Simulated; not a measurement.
# Ge6Co7, PBE +U: a self-consistent calculation at fixed positions

Program: an electronic-structure code (development build), plane waves with its own PAW datasets. The cell is a known structure type with other elements put in, then strained and with its atoms displaced. It was generated, and needn't be a real material.

## Input

Lengths are in Å, energies in eV and positions fractional. Keys for the starting density, mixing and convergence are left out.

```yaml
crystal:
  lattice:
    - [4.997354, 0.054307, -0.010521]
    - [-2.451646, 4.353341, 0.018492]
    - [-0.016069, 0.023335, 7.614447]
  atoms:
    - { symbol: Ge, position: [0.30147, 0.639034, 0.001138] }
    - { symbol: Ge, position: [0.641678, 0.353669, 0.995659] }
    - { symbol: Co, position: [0.013395, 0.499626, 0.236882] }
    - { symbol: Co, position: [0.491704, 0.999929, 0.268735] }
    - { symbol: Co, position: [0.524329, 0.519248, 0.265732] }
    - { symbol: Co, position: [0.49959, 0.004829, 0.751788] }
    - { symbol: Co, position: [0.034431, 0.497124, 0.729108] }
    - { symbol: Co, position: [0.496785, 0.490634, 0.757338] }
    - { symbol: Ge, position: [0.992057, 0.002161, 0.327037] }
    - { symbol: Ge, position: [0.024852, 0.009223, 0.697023] }
    - { symbol: Co, position: [0.032806, 0.035174, 0.992947] }
    - { symbol: Ge, position: [0.315265, 0.669858, 0.484927] }
    - { symbol: Ge, position: [0.69089, 0.316845, 0.499247] }
kpoints:
  mp_grid: { grid: [4, 4, 3], shift: [0.5, 0.5, 0.0] }
magnetization:
  spin_polarized: false
scf:
  occupations: { method: cold, width: 0.03 }
  lower_state_search: "off"
hamiltonian:
  pseudopotentials: { kind: paw }
  xc: pbe
  hubbard:
    projectors: all-electron-ortho-atomic
    sites: [{ species: Co, l: d, u_eff: 1.34 }]
basis:
  ecutwfc: 420
```

## Result

- Free energy: -61645.7478 eV per cell, -4741.9806 eV per atom (its zero depends on the PAW datasets)
- Energy extrapolated to zero smearing: -61645.7473 eV per cell
- Valence electrons: 203
- k-points at the start of the run: 24
- Spin: not polarised

Electrons near each atom are the smooth valence density's integral over a sphere (radii in Å: Ge 1.40, Co 1.39). The spheres may overlap, only waves up to 11 Å⁻¹ are summed, and the values aren't ionic charges.

| Atom | Electrons |
|---|---|
| Ge 1 | 13.38 |
| Ge 2 | 13.35 |
| Co 3 | 17.33 |
| Co 4 | 17.33 |
| Co 5 | 17.24 |
| Co 6 | 17.13 |
| Co 7 | 17.31 |
| Co 8 | 17.28 |
| Ge 9 | 13.06 |
| Ge 10 | 13.21 |
| Co 11 | 16.55 |
| Ge 12 | 13.59 |
| Ge 13 | 13.42 |

Eigenvalues of the Hubbard occupation matrices (for one spin):

- Co 3 3d: 0.74 0.78 0.80 0.85 0.87
- Co 4 3d: 0.74 0.77 0.80 0.85 0.88
- Co 5 3d: 0.73 0.77 0.80 0.86 0.89
- Co 6 3d: 0.74 0.78 0.80 0.84 0.87
- Co 7 3d: 0.74 0.76 0.81 0.85 0.89
- Co 8 3d: 0.74 0.77 0.79 0.85 0.88
- Co 11 3d: 0.77 0.80 0.81 0.83 0.84

Long-wave Fourier components of the smooth valence density, as its integral over the cell times exp(-iG·r), in electrons:

| h k l | d, Å | Re | Im |
|---|---|---|---|
| 0 0 1 | 7.614 | 2.48 | 0.56 |
| 1 0 0 | 4.381 | -12.0 | -9.28 |
| 0 1 0 | 4.380 | -16.5 | -4.61 |
| 1 -1 0 | 4.300 | -15.0 | 1.77 |
| 0 0 2 | 3.807 | -40.3 | 7.80 |
| 0 1 1 | 3.807 | 5.97 | -1.17 |
| 1 0 -1 | 3.799 | 0.14 | -5.22 |
| 1 0 1 | 3.796 | 9.21 | -3.71 |
| 0 1 -1 | 3.786 | -3.89 | -4.52 |
| 1 -1 -1 | 3.755 | 12.2 | -4.33 |
| 1 -1 1 | 3.734 | 13.3 | 0.13 |
| 0 1 2 | 2.882 | 2.13 | 3.74 |
| 1 0 -2 | 2.875 | 9.40 | 9.66 |
| 1 0 2 | 2.873 | 7.16 | -10.3 |

This state isn't known to be the ground state.
